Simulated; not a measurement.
# Tl2Sn2, r2SCAN: a self-consistent calculation at fixed positions

Program: an electronic-structure code (development build), plane waves with its own PAW datasets. The cell is a slab in vacuum. It was generated, and needn't be a real material.

## Input

Lengths are in Å, energies in eV and positions fractional. Keys for the starting density, mixing and convergence are left out.

```yaml
crystal:
  lattice:
    - [4.204173, 0.0, 0.0]
    - [-0.179879, 4.980382, 0.0]
    - [0.0, 0.0, 19.65559194]
  atoms:
    - { symbol: Tl, position: [0.013446, 0.524731, 0.56755309] }
    - { symbol: Sn, position: [0.527625, 0.989451, 0.56696294] }
    - { symbol: Sn, position: [0.504584, 0.496107, 0.43244691] }
    - { symbol: Tl, position: [0.044902, 0.03847, 0.43245895] }
kpoints:
  mp_grid: { grid: [4, 4, 1], shift: [0.5, 0.0, 0.0] }
magnetization:
  spin_polarized: false
scf:
  occupations: { method: fermi_dirac, width: 0.011 }
  lower_state_search: "off"
hamiltonian:
  pseudopotentials: { kind: paw }
  xc: r2scan
efield:
  axis: 3
  dipole_correction: true
  amplitude: 0.132
basis:
  ecutwfc: 500
```

## Result

- Free energy: -34992.8130 eV per cell, -8748.2032 eV per atom (its zero depends on the PAW datasets)
- Energy extrapolated to zero smearing: -34992.8126 eV per cell
- Valence electrons: 54
- k-points at the start of the run: 8
- Spin: not polarised

Electrons near each atom are the smooth valence density's integral over a sphere (radii in Å: Tl 1.40, Sn 1.40). The spheres may overlap, only waves up to 11 Å⁻¹ are summed, and the values aren't ionic charges.

| Atom | Electrons |
|---|---|
| Tl 1 | 11.25 |
| Sn 2 | 12.06 |
| Sn 3 | 12.07 |
| Tl 4 | 11.26 |

Long-wave Fourier components of the smooth valence density, as its integral over the cell times exp(-iG·r), in electrons:

| h k l | d, Å | Re | Im |
|---|---|---|---|
| 0 0 1 | 19.656 | -48.4 | -0.07 |
| 0 0 2 | 9.828 | 33.5 | 0.09 |
| 0 0 3 | 6.552 | -13.8 | -0.05 |
| 0 1 0 | 4.980 | -0.19 | -0.38 |
| 0 0 4 | 4.914 | -5.14 | -0.03 |
| 0 1 1 | 4.828 | -1.86 | 1.36 |
| 0 1 -1 | 4.828 | 2.17 | -0.67 |
| 0 1 2 | 4.442 | 3.45 | -2.09 |
| 0 1 -2 | 4.442 | -3.57 | 1.62 |
| 1 0 0 | 4.201 | -2.45 | -1.24 |
| 1 0 1 | 4.109 | 0.95 | 1.34 |
| 1 0 -1 | 4.109 | 3.56 | 0.89 |
| 0 1 3 | 3.965 | -4.24 | 2.48 |
| 0 1 -3 | 3.965 | 4.12 | -2.29 |

This state isn't known to be the ground state.
